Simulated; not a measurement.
# Pt6O8, PBE: a self-consistent calculation at fixed positions

Program: an electronic-structure code (development build), plane waves with its own PAW datasets. The cell is strained, with displaced atoms. It was generated, and needn't be a real material.

## Input

Lengths are in Å, energies in eV and positions fractional. Keys for the starting density, mixing and convergence are left out.

```yaml
crystal:
  lattice:
    - [5.500985, 0.00582, 0.060962]
    - [0.00582, 5.632535, 0.080668]
    - [0.060962, 0.080668, 5.602808]
  atoms:
    - { symbol: Pt, position: [0.232739, 0.991204, 0.533204] }
    - { symbol: Pt, position: [0.513617, 0.739596, 0.983837] }
    - { symbol: Pt, position: [0.73434, 0.002005, 0.499607] }
    - { symbol: Pt, position: [0.501665, 0.278572, 0.982996] }
    - { symbol: Pt, position: [0.967778, 0.515506, 0.769189] }
    - { symbol: Pt, position: [0.027304, 0.501613, 0.262258] }
    - { symbol: O, position: [0.255389, 0.261905, 0.260932] }
    - { symbol: O, position: [0.230528, 0.743966, 0.778208] }
    - { symbol: O, position: [0.742653, 0.77111, 0.284208] }
    - { symbol: O, position: [0.782764, 0.230794, 0.745247] }
    - { symbol: O, position: [0.719691, 0.750407, 0.781969] }
    - { symbol: O, position: [0.764951, 0.259326, 0.268941] }
    - { symbol: O, position: [0.224881, 0.23096, 0.745904] }
    - { symbol: O, position: [0.261445, 0.763263, 0.256767] }
kpoints:
  mp_grid: { grid: [4, 3, 3], shift: [0.5, 0.5, 0.5] }
magnetization:
  spin_polarized: false
scf:
  occupations: { method: fermi_dirac }
  lower_state_search: "off"
hamiltonian:
  pseudopotentials: { kind: paw }
  xc: pbe
basis:
  ecutwfc: 420
```

## Result

- Free energy: -79658.3411 eV per cell, -5689.8815 eV per atom (its zero depends on the PAW datasets)
- Energy extrapolated to zero smearing: -79658.1778 eV per cell
- Valence electrons: 156
- k-points at the start of the run: 18
- Spin: not polarised

Electrons near each atom are the smooth valence density's integral over a sphere (radii in Å: Pt 1.40, O 0.95). The spheres may overlap, only waves up to 11 Å⁻¹ are summed, and the values aren't ionic charges.

| Atom | Electrons |
|---|---|
| Pt 1 | 17.51 |
| Pt 2 | 18.28 |
| Pt 3 | 17.73 |
| Pt 4 | 17.08 |
| Pt 5 | 17.52 |
| Pt 6 | 17.46 |
| O 7 | 5.74 |
| O 8 | 5.81 |
| O 9 | 5.76 |
| O 10 | 5.79 |
| O 11 | 6.22 |
| O 12 | 5.70 |
| O 13 | 5.75 |
| O 14 | 5.72 |

Long-wave Fourier components of the smooth valence density, as the integral over the cell of the density times exp(-iG·r), in electrons:

| h k l | d, Å | Re | Im |
|---|---|---|---|
| 0 1 0 | 5.631 | -2.12 | 2.42 |
| 0 0 1 | 5.600 | 0.17 | 6.05 |
| 1 0 0 | 5.500 | 0.99 | 1.76 |
| 0 1 1 | 4.029 | -31.2 | 4.64 |
| 1 0 1 | 3.968 | -27.8 | -0.35 |
| 1 1 0 | 3.938 | -22.3 | -1.56 |
| 1 -1 0 | 3.931 | -21.8 | 1.65 |
| 0 1 -1 | 3.915 | -28.4 | -1.59 |
| 1 0 -1 | 3.882 | -23.1 | 1.16 |
| 1 1 1 | 3.277 | 7.92 | -0.22 |
| 1 -1 -1 | 3.224 | -3.13 | -2.04 |
| 1 -1 1 | 3.211 | 9.95 | 0.31 |
| 1 1 -1 | 3.168 | -5.59 | -1.53 |
| 0 2 0 | 2.815 | -11.9 | 1.51 |

This state isn't known to be the ground state.
